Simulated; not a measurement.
# Cu2TbSi2, PBE: a self-consistent calculation at fixed positions

Program: an electronic-structure code (development build), plane waves with its own PAW datasets. The cell is a known structure type with other elements put in, then strained and with its atoms displaced. It was generated, and needn't be a real material.

## Input

Lengths are in Å, energies in eV and positions fractional. Keys for the starting density, mixing and convergence are left out.

```yaml
crystal:
  lattice:
    - [0.00248, 4.091167, 0.000263]
    - [4.087488, 0.00248, -0.003466]
    - [2.048976, 2.046521, -4.715008]
  atoms:
    - { symbol: Cu, position: [0.725933, 0.250983, 0.487961] }
    - { symbol: Cu, position: [0.222161, 0.748325, 0.510114] }
    - { symbol: Tb, position: [0.01215, 0.988304, 0.044935] }
    - { symbol: Si, position: [0.424648, 0.390724, 0.21928] }
    - { symbol: Si, position: [0.601897, 0.606747, 0.782544] }
kpoints:
  mp_grid: { grid: [5, 5, 4], shift: [0.0, 0.0, 0.0] }
magnetization:
  spin_polarized: false
scf:
  occupations: { method: fermi_dirac }
  lower_state_search: "off"
hamiltonian:
  pseudopotentials: { kind: paw }
  xc: pbe
basis:
  ecutwfc: 420
```

## Result

- Free energy: -24462.5961 eV per cell, -4892.5192 eV per atom (its zero depends on the PAW datasets)
- Energy extrapolated to zero smearing: -24462.1878 eV per cell
- Valence electrons: 65
- k-points at the start of the run: 51
- Spin: not polarised

Electrons near each atom are the smooth valence density's integral over a sphere (radii in Å: Cu 1.40, Tb 1.40, Si 1.40). The spheres may overlap, only waves up to 11 Å⁻¹ are summed, and the values aren't ionic charges.

| Atom | Electrons |
|---|---|
| Cu 1 | 18.80 |
| Cu 2 | 18.73 |
| Tb 3 | 16.93 |
| Si 4 | 3.92 |
| Si 5 | 3.74 |

Long-wave Fourier components of the smooth valence density, as its integral over the cell times exp(-iG·r), in electrons:

| h k l | d, Å | Re | Im |
|---|---|---|---|
| 0 0 1 | 4.713 | -18.2 | -4.46 |
| 1 0 0 | 3.753 | 10.8 | -0.72 |
| 1 0 1 | 3.753 | 12.0 | -4.23 |
| 0 1 1 | 3.752 | 8.46 | -2.84 |
| 0 1 0 | 3.748 | 10.4 | 0.97 |
| 1 1 1 | 2.893 | -15.4 | -8.26 |
| 1 -1 0 | 2.890 | -15.2 | -6.49 |
| 0 1 2 | 2.493 | 12.6 | -4.62 |
| 1 0 -1 | 2.492 | 7.85 | 1.65 |
| 1 0 2 | 2.492 | 5.16 | -6.60 |
| 0 1 -1 | 2.489 | 11.8 | 3.44 |
| 1 1 2 | 2.467 | 34.0 | -0.64 |
| 1 -1 -1 | 2.465 | 35.9 | 5.31 |
| 1 1 0 | 2.465 | 36.0 | 4.28 |

This state isn't known to be the ground state.
